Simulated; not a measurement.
# Yb2Ge4Al3, PBE: a self-consistent calculation at fixed positions

Program: an electronic-structure code (development build), plane waves with its own PAW datasets. The cell is a crystal's, with a point defect. It was generated, and needn't be a real material.

## Input

Lengths are in Å, energies in eV and positions fractional. Keys for the starting density, mixing and convergence are left out.

```yaml
crystal:
  lattice:
    - [6.214181, 3.755293, -0.070258]
    - [-2.03156, 3.6863, 0.052578]
    - [-0.103688, 0.042631, 7.20445]
  atoms:
    - { symbol: Yb, position: [0.999402, 7.7e-05, 0.005245] }
    - { symbol: Yb, position: [0.531162, 0.485869, 0.024088] }
    - { symbol: Ge, position: [0.169073, 0.442869, 0.72547] }
    - { symbol: Ge, position: [0.701038, 0.942667, 0.704405] }
    - { symbol: Ge, position: [0.323662, 0.992957, 0.246043] }
    - { symbol: Ge, position: [0.884298, 0.560636, 0.284017] }
    - { symbol: Al, position: [0.6855, 0.940704, 0.350249] }
    - { symbol: Al, position: [0.315607, 0.942941, 0.643366] }
    - { symbol: Al, position: [0.80247, 0.412309, 0.661528] }
kpoints:
  mp_grid: { grid: [3, 4, 3], shift: [0.5, 0.5, 0.0] }
magnetization:
  spin_polarized: false
scf:
  occupations: { method: fermi_dirac }
  lower_state_search: "off"
hamiltonian:
  pseudopotentials: { kind: paw }
  xc: pbe
basis:
  ecutwfc: 420
```

## Result

- Free energy: -46382.4670 eV per cell, -5153.6074 eV per atom (its zero depends on the PAW datasets)
- Energy extrapolated to zero smearing: -46382.3249 eV per cell
- Valence electrons: 113
- k-points at the start of the run: 18
- Spin: not polarised

Electrons near each atom are the smooth valence density's integral over a sphere (radii in Å: Yb 1.40, Ge 1.40, Al 1.40). The spheres may overlap, only waves up to 11 Å⁻¹ are summed, and the values aren't ionic charges.

| Atom | Electrons |
|---|---|
| Yb 1 | 22.00 |
| Yb 2 | 21.96 |
| Ge 3 | 13.02 |
| Ge 4 | 13.34 |
| Ge 5 | 12.77 |
| Ge 6 | 13.04 |
| Al 7 | 2.23 |
| Al 8 | 1.97 |
| Al 9 | 2.31 |

Long-wave Fourier components of the smooth valence density, as its integral over the cell times exp(-iG·r), in electrons:

| h k l | d, Å | Re | Im |
|---|---|---|---|
| 1 0 0 | 7.254 | 5.71 | 4.54 |
| 0 0 1 | 7.202 | 31.8 | -2.63 |
| 1 0 -1 | 5.162 | 1.06 | -2.08 |
| 1 0 1 | 5.061 | -2.63 | 1.32 |
| 0 1 0 | 4.205 | 2.17 | 3.28 |
| 1 1 0 | 3.703 | 6.34 | -1.09 |
| 0 1 1 | 3.672 | 5.47 | -2.84 |
| 2 0 0 | 3.627 | 13.3 | -2.36 |
| 0 0 2 | 3.601 | -5.18 | -12.5 |
| 0 1 -1 | 3.592 | -3.94 | -3.32 |
| 1 -1 0 | 3.576 | 23.1 | -2.86 |
| 1 1 1 | 3.310 | 13.7 | -7.07 |
| 1 1 -1 | 3.277 | 64.8 | -1.22 |
| 2 0 -1 | 3.266 | 6.53 | 6.19 |

This state isn't known to be the ground state.
